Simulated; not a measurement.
# K2YCl6Ca, PBE: a self-consistent calculation at fixed positions

Program: an electronic-structure code (development build), plane waves with its own PAW datasets. The cell is a known structure type with other elements put in, at an estimated volume. It was generated, and needn't be a real material.

## Input

Lengths are in Å, energies in eV and positions fractional. Keys for the starting density, mixing and convergence are left out.

```yaml
crystal:
  lattice:
    - [0.0, 5.27991, 5.27991]
    - [5.27991, 0.0, 5.27991]
    - [5.27991, 5.27991, 0.0]
  atoms:
    - { symbol: K, position: [0.25, 0.25, 0.25] }
    - { symbol: K, position: [0.75, 0.75, 0.75] }
    - { symbol: "Y", position: [0.0, 0.0, 0.0] }
    - { symbol: Cl, position: [0.7561, 0.2439, 0.2439] }
    - { symbol: Cl, position: [0.2439, 0.7561, 0.2439] }
    - { symbol: Cl, position: [0.2439, 0.7561, 0.7561] }
    - { symbol: Cl, position: [0.7561, 0.2439, 0.7561] }
    - { symbol: Cl, position: [0.2439, 0.2439, 0.7561] }
    - { symbol: Cl, position: [0.7561, 0.7561, 0.2439] }
    - { symbol: Ca, position: [0.5, 0.5, 0.5] }
kpoints:
  mp_grid: { grid: [3, 3, 3], shift: [0.0, 0.0, 0.0] }
magnetization:
  spin_polarized: false
scf:
  occupations: { method: fermi_dirac }
  lower_state_search: "off"
hamiltonian:
  pseudopotentials: { kind: paw }
  xc: pbe
basis:
  ecutwfc: 420
```

## Result

- Free energy: -15238.2098 eV per cell, -1523.8210 eV per atom (its zero depends on the PAW datasets)
- Energy extrapolated to zero smearing: -15238.1478 eV per cell
- Valence electrons: 81
- k-points at the start of the run: 4
- Spin: not polarised

Electrons near each atom are the smooth valence density's integral over a sphere (radii in Å: K 1.40, Y 1.40, Cl 1.28, Ca 1.40). The spheres may overlap, only waves up to 11 Å⁻¹ are summed, and the values aren't ionic charges.

| Atom | Electrons |
|---|---|
| K 1 | 7.77 |
| K 2 | 7.77 |
| Y 3 | 9.07 |
| Cl 4 | 6.27 |
| Cl 5 | 6.27 |
| Cl 6 | 6.27 |
| Cl 7 | 6.27 |
| Cl 8 | 6.27 |
| Cl 9 | 6.27 |
| Ca 10 | 8.53 |

Long-wave Fourier components of the smooth valence density, as its integral over the cell times exp(-iG·r), in electrons:

| h k l | d, Å | Re | Im |
|---|---|---|---|
| 0 0 1 | 6.097 | 1.89 | 0.00 |
| 0 1 0 | 6.097 | 1.89 | 0.00 |
| 1 0 0 | 6.097 | 1.89 | 0.00 |
| 1 1 1 | 6.097 | 1.89 | 0.00 |
| 0 1 1 | 5.280 | 13.4 | 0.00 |
| 1 0 1 | 5.280 | 13.4 | 0.00 |
| 1 1 0 | 5.280 | 13.4 | 0.00 |
| 1 2 1 | 3.733 | 15.8 | 0.00 |
| 2 1 1 | 3.733 | 15.8 | 0.00 |
| 0 1 -1 | 3.733 | 15.8 | 0.00 |
| 1 0 -1 | 3.733 | 15.8 | 0.00 |
| 1 1 2 | 3.733 | 15.8 | 0.00 |
| 1 -1 0 | 3.733 | 15.8 | 0.00 |
| 0 2 1 | 3.184 | -0.56 | 0.00 |

This state isn't known to be the ground state.
